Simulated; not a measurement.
# Se4Cm2, PBE: a self-consistent calculation at fixed positions

Program: an electronic-structure code (development build), plane waves with its own PAW datasets. The cell is a known structure type with other elements put in, then strained and with its atoms displaced. It was generated, and needn't be a real material.

## Input

Lengths are in Å, energies in eV and positions fractional. Keys for the starting density, mixing and convergence are left out.

```yaml
crystal:
  lattice:
    - [4.168948, -0.044058, -0.014889]
    - [-0.044058, 3.962224, -0.039087]
    - [-0.030377, -0.079747, 8.323785]
  atoms:
    - { symbol: Se, position: [0.99187, 0.990485, 0.999033] }
    - { symbol: Se, position: [0.529376, 0.474168, 0.0168] }
    - { symbol: Se, position: [0.519982, 0.015869, 0.626478] }
    - { symbol: Se, position: [0.025673, 0.519975, 0.389741] }
    - { symbol: Cm, position: [0.504954, 0.011478, 0.283159] }
    - { symbol: Cm, position: [0.996026, 0.513652, 0.746475] }
kpoints:
  mp_grid: { grid: [4, 5, 2], shift: [0.0, 0.5, 0.5] }
magnetization:
  spin_polarized: false
scf:
  occupations: { method: fermi_dirac }
  lower_state_search: "off"
hamiltonian:
  pseudopotentials: { kind: paw }
  xc: pbe
basis:
  ecutwfc: 420
```

## Result

- Free energy: -54264.1695 eV per cell, -9044.0283 eV per atom (its zero depends on the PAW datasets)
- Energy extrapolated to zero smearing: -54263.5411 eV per cell
- Valence electrons: 100
- k-points at the start of the run: 20
- Spin: not polarised

Electrons near each atom are the smooth valence density's integral over a sphere (radii in Å: Se 1.40, Cm 1.40). The spheres may overlap, only waves up to 11 Å⁻¹ are summed, and the values aren't ionic charges.

| Atom | Electrons |
|---|---|
| Se 1 | 14.99 |
| Se 2 | 14.99 |
| Se 3 | 15.04 |
| Se 4 | 15.05 |
| Cm 5 | 15.47 |
| Cm 6 | 15.48 |

Long-wave Fourier components of the smooth valence density, as its integral over the cell times exp(-iG·r), in electrons:

| h k l | d, Å | Re | Im |
|---|---|---|---|
| 0 0 1 | 8.322 | 4.11 | -0.01 |
| 1 0 0 | 4.168 | 0.14 | 3.26 |
| 0 0 2 | 4.161 | 3.49 | 1.79 |
| 0 1 0 | 3.961 | 0.19 | -0.78 |
| 1 0 -1 | 3.738 | 3.72 | -4.66 |
| 1 0 1 | 3.716 | -0.47 | 11.0 |
| 0 1 -1 | 3.604 | -0.94 | 3.33 |
| 0 1 1 | 3.550 | -1.22 | -5.95 |
| 1 0 -2 | 2.956 | -1.61 | -17.8 |
| 1 0 2 | 2.934 | 5.12 | 20.9 |
| 1 -1 0 | 2.903 | -19.2 | -4.48 |
| 0 1 -2 | 2.897 | 1.43 | 13.6 |
| 0 1 2 | 2.841 | -3.44 | -15.3 |
| 1 1 0 | 2.841 | -17.5 | 7.74 |

This state isn't known to be the ground state.
